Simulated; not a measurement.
# MnSb, PBE +U with spin-orbit coupling: a self-consistent calculation at fixed positions

Program: an electronic-structure code (development build), plane waves with its own PAW datasets. The cell is a known structure type with other elements put in, at an estimated volume. It was generated, and needn't be a real material.

## Input

Lengths are in Å, energies in eV and positions fractional. Keys for the starting density, mixing and convergence are left out.

```yaml
crystal:
  lattice:
    - [0.0, 2.80462669, 2.80462669]
    - [2.80462669, 0.0, 2.80462669]
    - [2.80462669, 2.80462669, 0.0]
  atoms:
    - { symbol: Mn, position: [0.0, 0.0, 0.0] }
    - { symbol: Sb, position: [0.5, 0.5, 0.5] }
kpoints:
  mp_grid: { grid: [6, 6, 6], shift: [0.0, 0.0, 0.0] }
magnetization:
  noncollinear: true
  spin_orbit: true
scf:
  occupations: { method: fermi_dirac }
hamiltonian:
  pseudopotentials: { kind: paw_fr }
  xc: pbe
  hubbard:
    projectors: all-electron-ortho-atomic
    sites: [{ species: Mn, l: d, u_eff: 4.81 }]
basis:
  ecutwfc: 420
```

## Result

- Free energy: -10380.3567 eV per cell, -5190.1784 eV per atom (its zero depends on the PAW datasets)
- Energy extrapolated to zero smearing: -10380.3434 eV per cell
- Valence electrons: 30
- k-points at the start of the run: 16
- Spin: spinor wavefunctions, with every site's spin moment under 0.01 μB

Electrons near each atom are the smooth valence density's integral over a sphere (radii in Å: Mn 1.40, Sb 1.40). The spheres may overlap, only waves up to 11 Å⁻¹ are summed, and the values aren't ionic charges.

| Atom | Electrons |
|---|---|
| Mn 1 | 14.18 |
| Sb 2 | 13.16 |

Eigenvalues of the Hubbard occupation matrices (spin and orbital together):

- Mn 1 3d: 0.04 0.04 0.46 0.46 0.46 0.46 0.98 0.98 0.98 0.98

Long-wave Fourier components of the smooth valence density, as its integral over the cell times exp(-iG·r), in electrons:

| h k l | d, Å | Re | Im |
|---|---|---|---|
| 0 1 0 | 3.239 | 1.42 | 0.00 |
| 1 0 0 | 3.239 | 1.42 | 0.00 |
| 1 1 1 | 3.239 | 1.42 | 0.00 |
| 0 0 1 | 3.239 | 1.42 | 0.00 |
| 0 1 1 | 2.805 | 18.3 | 0.00 |
| 1 0 1 | 2.805 | 18.3 | 0.00 |
| 1 1 0 | 2.805 | 18.3 | 0.00 |
| 1 2 1 | 1.983 | 13.3 | 0.00 |
| 2 1 1 | 1.983 | 13.3 | 0.00 |
| 0 1 -1 | 1.983 | 13.3 | 0.00 |
| 1 0 -1 | 1.983 | 13.3 | 0.00 |
| 1 1 2 | 1.983 | 13.3 | 0.00 |
| 1 -1 0 | 1.983 | 13.3 | 0.00 |
| 0 1 2 | 1.691 | 1.55 | 0.00 |

A later search on this cell and these settings reached a state 1847 meV per atom lower, so the state above isn't the ground state.
